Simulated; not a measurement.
# SeBi2O2S, r2SCAN: a self-consistent calculation at fixed positions

Program: an electronic-structure code (development build), plane waves with its own PAW datasets. The cell is a crystal's, with a point defect. It was generated, and needn't be a real material.

## Input

Lengths are in Å, energies in eV and positions fractional. Keys for the starting density, mixing and convergence are left out.

```yaml
crystal:
  lattice:
    - [0.046693, 4.070177, 0.09406]
    - [4.31187, 0.046693, 0.022118]
    - [2.14457, 1.910818, -6.620458]
  atoms:
    - { symbol: Se, position: [0.987884, 0.983532, 0.983781] }
    - { symbol: Bi, position: [0.33849, 0.366139, 0.309772] }
    - { symbol: Bi, position: [0.647194, 0.671247, 0.67712] }
    - { symbol: O, position: [0.526895, 0.999993, 0.980355] }
    - { symbol: O, position: [0.024953, 0.519369, 0.971307] }
    - { symbol: S, position: [0.853545, 0.911217, 0.357324] }
kpoints:
  mp_grid: { grid: [5, 5, 3], shift: [0.5, 0.5, 0.0] }
magnetization:
  spin_polarized: false
scf:
  occupations: { method: fermi_dirac }
  lower_state_search: "off"
hamiltonian:
  pseudopotentials: { kind: paw }
  xc: r2scan
basis:
  ecutwfc: 500
```

## Result

- Free energy: -32336.3385 eV per cell, -5389.3897 eV per atom (its zero depends on the PAW datasets)
- Energy extrapolated to zero smearing: -32336.2944 eV per cell
- Valence electrons: 64
- k-points at the start of the run: 38
- Spin: not polarised

Electrons near each atom are the smooth valence density's integral over a sphere (radii in Å: Se 1.40, Bi 1.40, O 0.95, S 1.32). The spheres may overlap, only waves up to 11 Å⁻¹ are summed, and the values aren't ionic charges.

| Atom | Electrons |
|---|---|
| Se 1 | 15.15 |
| Bi 2 | 12.62 |
| Bi 3 | 12.88 |
| O 4 | 5.61 |
| O 5 | 5.53 |
| S 6 | 5.64 |

Long-wave Fourier components of the smooth valence density, as its integral over the cell times exp(-iG·r), in electrons:

| h k l | d, Å | Re | Im |
|---|---|---|---|
| 0 0 1 | 6.673 | 12.2 | -1.12 |
| 0 1 0 | 4.114 | 4.11 | 5.27 |
| 0 1 1 | 4.091 | 1.34 | -0.16 |
| 1 0 0 | 3.940 | 3.32 | 3.38 |
| 1 0 1 | 3.842 | 2.72 | -1.89 |
| 0 0 2 | 3.337 | 7.83 | 7.15 |
| 0 1 -1 | 3.111 | 24.1 | -0.78 |
| 0 1 2 | 3.081 | 24.3 | 4.73 |
| 1 0 -1 | 3.071 | 23.8 | -0.50 |
| 1 1 1 | 2.991 | 18.9 | 1.24 |
| 1 0 2 | 2.936 | 22.8 | 6.45 |
| 1 -1 0 | 2.926 | 19.4 | 3.96 |
| 1 1 0 | 2.771 | -2.99 | 6.29 |
| 1 -1 -1 | 2.706 | -5.74 | 1.05 |

This state isn't known to be the ground state.
